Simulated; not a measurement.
# Nb4S4C2, PBE: a self-consistent calculation at fixed positions

Program: an electronic-structure code (development build), plane waves with its own PAW datasets. The cell is a slab in vacuum. It was generated, and needn't be a real material.

## Input

Lengths are in Å, energies in eV and positions fractional. Keys for the starting density, mixing and convergence are left out.

```yaml
crystal:
  lattice:
    - [3.282822, 0.0, 0.0]
    - [0.231604, 8.502516, 0.0]
    - [0.0, 0.0, 22.02234139]
  atoms:
    - { symbol: Nb, position: [0.311473, 0.136699, 0.47387055] }
    - { symbol: Nb, position: [0.891742, 0.170827, 0.59978193] }
    - { symbol: Nb, position: [0.241019, 0.838509, 0.38597168] }
    - { symbol: Nb, position: [0.75919, 0.863425, 0.52460844] }
    - { symbol: S, position: [0.284242, 0.67443, 0.46931529] }
    - { symbol: S, position: [0.780913, 0.704922, 0.61402833] }
    - { symbol: S, position: [0.271437, 0.3625, 0.3977736] }
    - { symbol: S, position: [0.772757, 0.345228, 0.51727148] }
    - { symbol: C, position: [0.783383, 0.005409, 0.43387214] }
    - { symbol: C, position: [0.261591, 0.030048, 0.55515982] }
kpoints:
  mp_grid: { grid: [6, 2, 1], shift: [0.0, 0.0, 0.0] }
magnetization:
  spin_polarized: false
scf:
  occupations: { method: gaussian, width: 0.0206 }
  lower_state_search: "off"
hamiltonian:
  pseudopotentials: { kind: paw }
  xc: pbe
efield:
  axis: 3
  dipole_correction: true
basis:
  ecutwfc: 420
```

## Result

- Free energy: -22316.6522 eV per cell, -2231.6652 eV per atom (its zero depends on the PAW datasets)
- Energy extrapolated to zero smearing: -22316.6492 eV per cell
- Valence electrons: 84
- k-points at the start of the run: 8
- Spin: not polarised

Electrons near each atom are the smooth valence density's integral over a sphere (radii in Å: Nb 1.40, S 1.32, C 1.06). The spheres may overlap, only waves up to 11 Å⁻¹ are summed, and the values aren't ionic charges.

| Atom | Electrons |
|---|---|
| Nb 1 | 11.69 |
| Nb 2 | 11.45 |
| Nb 3 | 11.19 |
| Nb 4 | 11.42 |
| S 5 | 5.40 |
| S 6 | 5.10 |
| S 7 | 5.02 |
| S 8 | 5.36 |
| C 9 | 3.75 |
| C 10 | 4.04 |

Long-wave Fourier components of the smooth valence density, as its integral over the cell times exp(-iG·r), in electrons:

| h k l | d, Å | Re | Im |
|---|---|---|---|
| 0 0 1 | 22.022 | -73.6 | -1.42 |
| 0 0 2 | 11.011 | 47.6 | 1.85 |
| 0 1 0 | 8.502 | 24.0 | 0.23 |
| 0 1 1 | 7.932 | -16.6 | 0.85 |
| 0 1 -1 | 7.932 | -26.7 | 0.56 |
| 0 0 3 | 7.341 | -18.3 | -1.03 |
| 0 1 2 | 6.730 | 8.10 | -3.37 |
| 0 1 -2 | 6.730 | 22.9 | -1.93 |
| 0 1 3 | 5.556 | -2.26 | 5.44 |
| 0 1 -3 | 5.556 | -13.7 | 2.03 |
| 0 0 4 | 5.506 | -2.32 | -0.43 |
| 0 1 4 | 4.621 | 0.96 | -5.26 |
| 0 1 -4 | 4.621 | 2.39 | -0.15 |
| 0 0 5 | 4.404 | 9.14 | 1.50 |

This state isn't known to be the ground state.
